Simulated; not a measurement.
# B2Na6S6, a composed functional: a self-consistent calculation at fixed positions

Program: an electronic-structure code (development build), plane waves with its own PAW datasets. The cell is a slab in vacuum. It was generated, and needn't be a real material.

## Input

Lengths are in Å, energies in eV and positions fractional. Keys for the starting density, mixing and convergence are left out.

```yaml
crystal:
  lattice:
    - [8.426708, 0.0, 0.0]
    - [0.093223, -7.095454, 0.0]
    - [0.0, 0.0, 21.15029041]
  atoms:
    - { symbol: B, position: [0.446155, 0.265867, 0.59646426] }
    - { symbol: B, position: [0.064323, 0.9417, 0.52376331] }
    - { symbol: Na, position: [0.387707, 0.099021, 0.48206552] }
    - { symbol: Na, position: [0.974819, 0.161831, 0.40188574] }
    - { symbol: Na, position: [0.426315, 0.604161, 0.40886084] }
    - { symbol: Na, position: [0.851383, 0.565837, 0.49521334] }
    - { symbol: S, position: [0.527908, 0.38101, 0.53703122] }
    - { symbol: S, position: [0.949351, 0.774704, 0.58977689] }
    - { symbol: Na, position: [0.718611, 0.134989, 0.57274734] }
    - { symbol: Na, position: [0.22937, 0.623029, 0.57235122] }
    - { symbol: S, position: [0.712616, 0.904501, 0.42365399] }
    - { symbol: S, position: [0.430198, 0.031764, 0.59811427] }
    - { symbol: S, position: [0.158456, 0.850284, 0.44782162] }
    - { symbol: S, position: [0.053313, 0.211704, 0.51616907] }
kpoints:
  mp_grid: { grid: [2, 3, 1], shift: [0.5, 0.5, 0.0] }
magnetization:
  spin_polarized: false
scf:
  occupations: { method: fermi_dirac }
  lower_state_search: "off"
hamiltonian:
  pseudopotentials: { kind: paw }
  xc: { exchange: pbe, correlation: pbe }
efield:
  axis: 3
  dipole_correction: true
basis:
  ecutwfc: 420
```

## Result

- Free energy: -14648.6502 eV per cell, -1046.3322 eV per atom (its zero depends on the PAW datasets)
- Energy extrapolated to zero smearing: -14648.6146 eV per cell
- Valence electrons: 96
- k-points at the start of the run: 3
- Spin: not polarised

Electrons near each atom are the smooth valence density's integral over a sphere (radii in Å: B 1.15, Na 1.40, S 1.32). The spheres may overlap, only waves up to 11 Å⁻¹ are summed, and the values aren't ionic charges.

| Atom | Electrons |
|---|---|
| B 1 | 3.42 |
| B 2 | 2.76 |
| Na 3 | 8.39 |
| Na 4 | 8.27 |
| Na 5 | 8.11 |
| Na 6 | 8.22 |
| S 7 | 5.67 |
| S 8 | 5.27 |
| Na 9 | 8.34 |
| Na 10 | 8.22 |
| S 11 | 5.07 |
| S 12 | 5.59 |
| S 13 | 5.40 |
| S 14 | 5.40 |

Long-wave Fourier components of the smooth valence density, as its integral over the cell times exp(-iG·r), in electrons:

| h k l | d, Å | Re | Im |
|---|---|---|---|
| 0 0 1 | 21.150 | -86.2 | 2.71 |
| 0 0 2 | 10.575 | 60.6 | -4.64 |
| 1 0 0 | 8.426 | 0.68 | -3.53 |
| 1 0 1 | 7.828 | -0.47 | 0.80 |
| 1 0 -1 | 7.828 | -1.60 | 5.67 |
| 0 1 0 | 7.096 | 10.2 | -2.35 |
| 0 0 3 | 7.050 | -28.4 | 5.54 |
| 0 1 1 | 6.727 | -6.68 | 2.48 |
| 0 1 -1 | 6.727 | -10.2 | 2.58 |
| 1 0 2 | 6.590 | 1.45 | 1.16 |
| 1 0 -2 | 6.590 | 2.35 | -6.04 |
| 0 1 2 | 5.892 | 0.72 | -2.29 |
| 0 1 -2 | 5.892 | 7.58 | -3.74 |
| 1 1 0 | 5.463 | 8.27 | 7.25 |

This state isn't known to be the ground state.
